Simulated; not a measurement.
# Si2HgPd2, r2SCAN: a self-consistent calculation at fixed positions

Program: an electronic-structure code (development build), plane waves with its own PAW datasets. The cell is a known structure type with other elements put in, at an estimated volume. It was generated, and needn't be a real material.

## Input

Lengths are in Å, energies in eV and positions fractional. Keys for the starting density, mixing and convergence are left out.

```yaml
crystal:
  lattice:
    - [0.0, 4.30778, 0.0]
    - [4.30778, 0.0, 0.0]
    - [2.15389, 2.15389, -5.027271]
  atoms:
    - { symbol: Si, position: [0.383, 0.383, 0.234] }
    - { symbol: Si, position: [0.617, 0.617, 0.766] }
    - { symbol: Hg, position: [0.0, 0.0, 0.0] }
    - { symbol: Pd, position: [0.75, 0.25, 0.5] }
    - { symbol: Pd, position: [0.25, 0.75, 0.5] }
kpoints:
  mp_grid: { grid: [5, 5, 4], shift: [0.0, 0.0, 0.0] }
magnetization:
  spin_polarized: false
scf:
  occupations: { method: fermi_dirac, width: 0.1394 }
  lower_state_search: "off"
hamiltonian:
  pseudopotentials: { kind: paw }
  xc: r2scan
basis:
  ecutwfc: 500
```

## Result

- Free energy: -29078.2408 eV per cell, -5815.6482 eV per atom (its zero depends on the PAW datasets)
- Energy extrapolated to zero smearing: -29078.1831 eV per cell
- Valence electrons: 64
- k-points at the start of the run: 33
- Spin: not polarised

Electrons near each atom are the smooth valence density's integral over a sphere (radii in Å: Si 1.40, Hg 1.40, Pd 1.40). The spheres may overlap, only waves up to 11 Å⁻¹ are summed, and the values aren't ionic charges.

| Atom | Electrons |
|---|---|
| Si 1 | 3.35 |
| Si 2 | 3.35 |
| Hg 3 | 18.47 |
| Pd 4 | 17.33 |
| Pd 5 | 17.33 |

Long-wave Fourier components of the smooth valence density, as its integral over the cell times exp(-iG·r), in electrons:

| h k l | d, Å | Re | Im |
|---|---|---|---|
| 0 0 1 | 5.027 | -13.3 | 0.00 |
| 0 1 0 | 3.960 | 12.3 | 0.00 |
| 0 1 1 | 3.960 | 12.3 | 0.00 |
| 1 0 0 | 3.960 | 12.3 | 0.00 |
| 1 0 1 | 3.960 | 12.3 | 0.00 |
| 1 1 1 | 3.046 | -8.75 | 0.00 |
| 1 -1 0 | 3.046 | -8.75 | 0.00 |
| 0 1 2 | 2.645 | 11.9 | 0.00 |
| 0 1 -1 | 2.645 | 11.9 | 0.00 |
| 1 0 2 | 2.645 | 11.9 | 0.00 |
| 1 0 -1 | 2.645 | 11.9 | 0.00 |
| 1 1 0 | 2.605 | 31.6 | 0.00 |
| 1 1 2 | 2.605 | 31.6 | 0.00 |
| 1 -1 1 | 2.605 | 31.6 | 0.00 |

This state isn't known to be the ground state.
